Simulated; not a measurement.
# ZrC, a composed functional: a self-consistent calculation at fixed positions

Program: an electronic-structure code (development build), plane waves with its own PAW datasets. The cell is a known structure type with other elements put in, at an estimated volume. It was generated, and needn't be a real material.

## Input

Lengths are in Å, energies in eV and positions fractional. Keys for the starting density, mixing and convergence are left out.

```yaml
crystal:
  lattice:
    - [0.0, 2.329055, 2.329055]
    - [2.329055, 0.0, 2.329055]
    - [2.329055, 2.329055, 0.0]
  atoms:
    - { symbol: Zr, position: [0.0, 0.0, 0.0] }
    - { symbol: C, position: [0.5, 0.5, 0.5] }
kpoints:
  mp_grid: { grid: [7, 7, 7], shift: [0.0, 0.0, 0.0] }
magnetization:
  spin_polarized: false
scf:
  occupations: { method: fermi_dirac, width: 0.0246 }
  lower_state_search: "off"
hamiltonian:
  pseudopotentials: { kind: paw }
  xc: { exchange: rpbe, correlation: pbe }
basis:
  ecutwfc: 420
```

## Result

- Free energy: -4444.5181 eV per cell, -2222.2591 eV per atom (its zero depends on the PAW datasets)
- Energy extrapolated to zero smearing: -4444.5176 eV per cell
- Valence electrons: 16
- k-points at the start of the run: 20
- Spin: not polarised

Electrons near each atom are the smooth valence density's integral over a sphere (radii in Å: Zr 1.40, C 1.06). The spheres may overlap, only waves up to 11 Å⁻¹ are summed, and the values aren't ionic charges.

| Atom | Electrons |
|---|---|
| Zr 1 | 10.34 |
| C 2 | 3.86 |

Long-wave Fourier components of the smooth valence density, as its integral over the cell times exp(-iG·r), in electrons:

| h k l | d, Å | Re | Im |
|---|---|---|---|
| 0 0 1 | 2.689 | 3.04 | 0.00 |
| 0 1 0 | 2.689 | 3.04 | 0.00 |
| 1 0 0 | 2.689 | 3.04 | 0.00 |
| 1 1 1 | 2.689 | 3.04 | 0.00 |
| 0 1 1 | 2.329 | 5.87 | 0.00 |
| 1 0 1 | 2.329 | 5.87 | 0.00 |
| 1 1 0 | 2.329 | 5.87 | 0.00 |
| 0 1 -1 | 1.647 | 2.58 | 0.00 |
| 1 0 -1 | 1.647 | 2.58 | 0.00 |
| 1 1 2 | 1.647 | 2.58 | 0.00 |
| 1 2 1 | 1.647 | 2.58 | 0.00 |
| 1 -1 0 | 1.647 | 2.58 | 0.00 |
| 2 1 1 | 1.647 | 2.58 | 0.00 |
| 0 1 2 | 1.405 | 0.81 | 0.00 |

This state isn't known to be the ground state.
